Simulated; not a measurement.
# Zn2F4O, r2SCAN: a self-consistent calculation at fixed positions

Program: an electronic-structure code (development build), plane waves with its own PAW datasets. The cell is a crystal's, with a point defect. It was generated, and needn't be a real material.

## Input

Lengths are in Å, energies in eV and positions fractional. Keys for the starting density, mixing and convergence are left out.

```yaml
crystal:
  lattice:
    - [4.955763, 0.025983, -0.062607]
    - [0.025983, 4.957292, 0.022994]
    - [-0.041708, 0.015318, 3.329002]
  atoms:
    - { symbol: Zn, position: [0.004287, 0.018241, 0.98464] }
    - { symbol: Zn, position: [0.507956, 0.49134, 0.519146] }
    - { symbol: F, position: [0.295479, 0.318184, 0.991398] }
    - { symbol: F, position: [0.186672, 0.789608, 0.519051] }
    - { symbol: F, position: [0.695818, 0.707321, 0.024613] }
    - { symbol: F, position: [0.799965, 0.20705, 0.557081] }
    - { symbol: O, position: [0.943044, 0.510011, 0.775561] }
kpoints:
  mp_grid: { grid: [4, 4, 5], shift: [0.0, 0.5, 0.5] }
magnetization:
  spin_polarized: false
scf:
  occupations: { method: gaussian, width: 0.0254 }
  lower_state_search: "off"
hamiltonian:
  pseudopotentials: { kind: paw }
  xc: r2scan
basis:
  ecutwfc: 500
```

## Result

- Free energy: -10452.6877 eV per cell, -1493.2411 eV per atom (its zero depends on the PAW datasets)
- Energy extrapolated to zero smearing: -10452.6875 eV per cell
- Valence electrons: 58
- k-points at the start of the run: 40
- Spin: not polarised

Electrons near each atom are the smooth valence density's integral over a sphere (radii in Å: Zn 1.40, F 0.96, O 0.95). The spheres may overlap, only waves up to 11 Å⁻¹ are summed, and the values aren't ionic charges.

| Atom | Electrons |
|---|---|
| Zn 1 | 11.11 |
| Zn 2 | 11.11 |
| F 3 | 6.73 |
| F 4 | 6.70 |
| F 5 | 6.67 |
| F 6 | 6.74 |
| O 7 | 5.36 |

Long-wave Fourier components of the smooth valence density, as its integral over the cell times exp(-iG·r), in electrons:

| h k l | d, Å | Re | Im |
|---|---|---|---|
| 0 1 0 | 4.957 | -6.48 | -0.96 |
| 1 0 0 | 4.954 | 5.54 | 2.10 |
| 1 1 0 | 3.523 | 15.7 | -1.47 |
| 1 -1 0 | 3.486 | 15.4 | -1.22 |
| 0 0 1 | 3.328 | 1.06 | 8.53 |
| 1 0 -1 | 2.796 | 11.5 | -5.02 |
| 0 1 1 | 2.775 | 11.2 | -4.22 |
| 0 1 -1 | 2.751 | 6.99 | 2.68 |
| 1 0 1 | 2.731 | 8.20 | 3.96 |
| 0 2 0 | 2.478 | 2.96 | -0.33 |
| 2 0 0 | 2.477 | 2.64 | 0.27 |
| 1 -1 -1 | 2.437 | 15.4 | 6.82 |
| 1 1 -1 | 2.433 | -17.8 | -2.23 |
| 1 1 1 | 2.406 | -16.6 | -0.43 |

This state isn't known to be the ground state.
